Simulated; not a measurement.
# O2Eu2Nb2, a composed functional: a self-consistent calculation at fixed positions

Program: an electronic-structure code (development build), plane waves with its own PAW datasets. The cell is a known structure type with other elements put in, at an estimated volume. It was generated, and needn't be a real material.

## Input

Lengths are in Å, energies in eV and positions fractional. Keys for the starting density, mixing and convergence are left out.

```yaml
crystal:
  lattice:
    - [3.749522, 0.0, 0.0]
    - [0.0, 3.749522, 0.0]
    - [0.0, 0.0, 6.331799]
  atoms:
    - { symbol: O, position: [0.0, 0.0, 0.0] }
    - { symbol: O, position: [0.5, 0.5, 0.0] }
    - { symbol: Eu, position: [0.0, 0.5, 0.17] }
    - { symbol: Eu, position: [0.5, 0.0, 0.83] }
    - { symbol: Nb, position: [0.0, 0.5, 0.63] }
    - { symbol: Nb, position: [0.5, 0.0, 0.37] }
kpoints:
  mp_grid: { grid: [5, 5, 3], shift: [0.0, 0.0, 0.5] }
magnetization:
  spin_polarized: false
scf:
  occupations: { method: fermi_dirac, width: 0.094 }
  lower_state_search: "off"
hamiltonian:
  pseudopotentials: { kind: paw }
  xc: { exchange: rpbe, correlation: pbe }
basis:
  ecutwfc: 420
```

## Result

- Free energy: -27797.6491 eV per cell, -4632.9415 eV per atom (its zero depends on the PAW datasets)
- Energy extrapolated to zero smearing: -27797.2110 eV per cell
- Valence electrons: 72
- k-points at the start of the run: 12
- Spin: not polarised

Electrons near each atom are the smooth valence density's integral over a sphere (radii in Å: O 0.95, Eu 1.40, Nb 1.40). The spheres may overlap, only waves up to 11 Å⁻¹ are summed, and the values aren't ionic charges.

| Atom | Electrons |
|---|---|
| O 1 | 5.81 |
| O 2 | 5.81 |
| Eu 3 | 15.48 |
| Eu 4 | 15.48 |
| Nb 5 | 11.36 |
| Nb 6 | 11.36 |

Long-wave Fourier components of the smooth valence density, as its integral over the cell times exp(-iG·r), in electrons:

| h k l | d, Å | Re | Im |
|---|---|---|---|
| 0 0 1 | 6.332 | 10.0 | 0.00 |
| 0 1 1 | 3.226 | 0.00 | 7.50 |
| 0 1 -1 | 3.226 | 0.00 | -7.50 |
| 1 0 1 | 3.226 | 0.00 | -7.50 |
| 1 0 -1 | 3.226 | 0.00 | 7.50 |
| 0 0 2 | 3.166 | -2.33 | 0.00 |
| 1 1 0 | 2.651 | -20.5 | 0.00 |
| 1 -1 0 | 2.651 | -20.5 | 0.00 |
| 1 1 1 | 2.446 | 7.30 | 0.00 |
| 1 1 -1 | 2.446 | 7.30 | 0.00 |
| 1 -1 1 | 2.446 | 7.30 | 0.00 |
| 1 -1 -1 | 2.446 | 7.30 | 0.00 |
| 0 1 2 | 2.419 | 0.00 | 23.2 |
| 0 1 -2 | 2.419 | 0.00 | -23.2 |

This state isn't known to be the ground state.
